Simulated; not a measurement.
# SrO6GeIn, PBEsol: a self-consistent calculation at fixed positions

Program: an electronic-structure code (development build), plane waves with its own PAW datasets. The cell is a known structure type with other elements put in, at an estimated volume. It was generated, and needn't be a real material.

## Input

Lengths are in Å, energies in eV and positions fractional. Keys for the starting density, mixing and convergence are left out.

```yaml
crystal:
  lattice:
    - [2.508131, 4.34421, 0.0]
    - [-2.508131, 4.34421, 0.0]
    - [0.0, 0.0, 5.351243]
  atoms:
    - { symbol: Sr, position: [0.0, 0.0, 0.0] }
    - { symbol: O, position: [0.38, 0.625, 0.3111] }
    - { symbol: O, position: [0.995, 0.38, 0.3111] }
    - { symbol: O, position: [0.625, 0.995, 0.3111] }
    - { symbol: O, position: [0.995, 0.625, 0.6889] }
    - { symbol: O, position: [0.625, 0.38, 0.6889] }
    - { symbol: O, position: [0.38, 0.995, 0.6889] }
    - { symbol: Ge, position: [0.6667, 0.6666, 0.5] }
    - { symbol: In, position: [0.3333, 0.3334, 0.5] }
kpoints:
  mp_grid: { grid: [4, 4, 4], shift: [0.0, 0.0, 0.5] }
magnetization:
  spin_polarized: false
scf:
  occupations: { method: gaussian, width: 0.0112 }
  lower_state_search: "off"
hamiltonian:
  pseudopotentials: { kind: paw }
  xc: pbesol
basis:
  ecutwfc: 420
```

## Result

- Free energy: -16630.3527 eV per cell, -1847.8170 eV per atom (its zero depends on the PAW datasets)
- Energy extrapolated to zero smearing: -16630.3518 eV per cell
- Valence electrons: 73
- k-points at the start of the run: 20
- Spin: not polarised

Electrons near each atom are the smooth valence density's integral over a sphere (radii in Å: Sr 1.40, O 0.95, Ge 1.40, In 1.40). The spheres may overlap, only waves up to 11 Å⁻¹ are summed, and the values aren't ionic charges.

| Atom | Electrons |
|---|---|
| Sr 1 | 8.02 |
| O 2 | 5.71 |
| O 3 | 5.71 |
| O 4 | 5.71 |
| O 5 | 5.71 |
| O 6 | 5.71 |
| O 7 | 5.71 |
| Ge 8 | 15.08 |
| In 9 | 13.42 |

Long-wave Fourier components of the smooth valence density, as its integral over the cell times exp(-iG·r), in electrons:

| h k l | d, Å | Re | Im |
|---|---|---|---|
| 0 0 1 | 5.351 | -27.5 | 0.00 |
| 0 1 0 | 4.344 | -8.38 | 2.00 |
| 1 0 0 | 4.344 | -8.37 | 2.00 |
| 1 1 0 | 4.344 | -8.37 | -2.00 |
| 0 1 1 | 3.373 | 15.9 | -1.90 |
| 0 1 -1 | 3.373 | 15.9 | -1.90 |
| 1 1 1 | 3.373 | 15.9 | 1.90 |
| 1 1 -1 | 3.373 | 15.9 | 1.90 |
| 1 0 1 | 3.373 | 15.9 | -1.90 |
| 1 0 -1 | 3.373 | 15.9 | -1.90 |
| 0 0 2 | 2.676 | 1.87 | 0.00 |
| 1 2 0 | 2.508 | 7.60 | 0.00 |
| 1 -1 0 | 2.508 | 7.60 | 0.00 |
| 2 1 0 | 2.508 | 7.60 | 0.00 |

This state isn't known to be the ground state.
